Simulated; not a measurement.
# Yb4Pd8Si8, PBE: a self-consistent calculation at fixed positions

Program: an electronic-structure code (development build), plane waves with its own PAW datasets. The cell is disordered. It was generated, and needn't be a real material.

## Input

Lengths are in Å, energies in eV and positions fractional. Keys for the starting density, mixing and convergence are left out.

```yaml
crystal:
  lattice:
    - [7.329096, -1.395061, -0.983676]
    - [-0.653718, 6.910508, -1.23365]
    - [0.402409, -1.154598, 7.515155]
  atoms:
    - { symbol: Yb, position: [0.676561, 0.16479, 0.137257] }
    - { symbol: Yb, position: [0.683586, 0.369235, 0.582516] }
    - { symbol: Yb, position: [0.973644, 0.006783, 0.333356] }
    - { symbol: Yb, position: [0.373345, 0.92218, 0.391936] }
    - { symbol: Pd, position: [0.275495, 0.50436, 0.013411] }
    - { symbol: Pd, position: [0.903786, 0.589911, 0.36222] }
    - { symbol: Pd, position: [0.440569, 0.199608, 0.818448] }
    - { symbol: Pd, position: [0.274444, 0.47471, 0.348878] }
    - { symbol: Pd, position: [0.919396, 0.847198, 0.86953] }
    - { symbol: Pd, position: [0.596168, 0.714468, 0.96888] }
    - { symbol: Pd, position: [0.226144, 0.356216, 0.641809] }
    - { symbol: Pd, position: [0.898827, 0.13696, 0.725068] }
    - { symbol: Si, position: [0.755761, 0.451612, 0.963253] }
    - { symbol: Si, position: [0.686273, 0.767506, 0.595438] }
    - { symbol: Si, position: [0.013355, 0.527443, 0.825221] }
    - { symbol: Si, position: [0.0591, 0.213785, 0.069975] }
    - { symbol: Si, position: [0.368533, 0.840403, 0.826458] }
    - { symbol: Si, position: [0.225102, 0.979433, 0.078488] }
    - { symbol: Si, position: [0.581057, 0.640835, 0.277918] }
    - { symbol: Si, position: [0.138905, 0.941906, 0.661941] }
kpoints:
  mp_grid: { grid: [3, 3, 3], shift: [0.0, 0.5, 0.0] }
magnetization:
  spin_polarized: false
scf:
  occupations: { method: fermi_dirac }
  lower_state_search: "off"
hamiltonian:
  pseudopotentials: { kind: paw }
  xc: pbe
basis:
  ecutwfc: 420
```

## Result

- Free energy: -116053.8123 eV per cell, -5802.6906 eV per atom (its zero depends on the PAW datasets)
- Energy extrapolated to zero smearing: -116053.5152 eV per cell
- Valence electrons: 272
- k-points at the start of the run: 14
- Spin: not polarised

Electrons near each atom are the smooth valence density's integral over a sphere (radii in Å: Yb 1.40, Pd 1.40, Si 1.40). The spheres may overlap, only waves up to 11 Å⁻¹ are summed, and the values aren't ionic charges.

| Atom | Electrons |
|---|---|
| Yb 1 | 22.17 |
| Yb 2 | 22.21 |
| Yb 3 | 22.14 |
| Yb 4 | 22.15 |
| Pd 5 | 17.47 |
| Pd 6 | 17.23 |
| Pd 7 | 17.45 |
| Pd 8 | 17.31 |
| Pd 9 | 17.65 |
| Pd 10 | 17.49 |
| Pd 11 | 17.34 |
| Pd 12 | 17.50 |
| Si 13 | 3.55 |
| Si 14 | 3.39 |
| Si 15 | 3.64 |
| Si 16 | 3.60 |
| Si 17 | 3.45 |
| Si 18 | 3.58 |
| Si 19 | 3.45 |
| Si 20 | 3.49 |

Long-wave Fourier components of the smooth valence density, as its integral over the cell times exp(-iG·r), in electrons:

| h k l | d, Å | Re | Im |
|---|---|---|---|
| 1 0 0 | 7.213 | -0.09 | 7.59 |
| 0 0 1 | 7.124 | -8.56 | -1.75 |
| 0 1 0 | 6.396 | 3.01 | -24.0 |
| 0 1 -1 | 5.894 | -18.7 | 20.5 |
| 1 -1 0 | 5.636 | 11.8 | 8.44 |
| 1 0 -1 | 5.474 | -9.62 | 12.6 |
| 1 -1 1 | 4.916 | 19.4 | 46.4 |
| 1 0 1 | 4.741 | -22.6 | 7.70 |
| 1 1 -1 | 4.279 | -1.07 | 34.7 |
| 1 1 0 | 4.232 | 18.8 | 26.0 |
| 0 1 1 | 4.099 | 25.2 | 5.30 |
| 1 -1 -1 | 4.049 | 3.96 | -0.66 |
| 0 1 -2 | 3.713 | 27.7 | 4.34 |
| 2 0 0 | 3.607 | -15.4 | 28.8 |

This state isn't known to be the ground state.
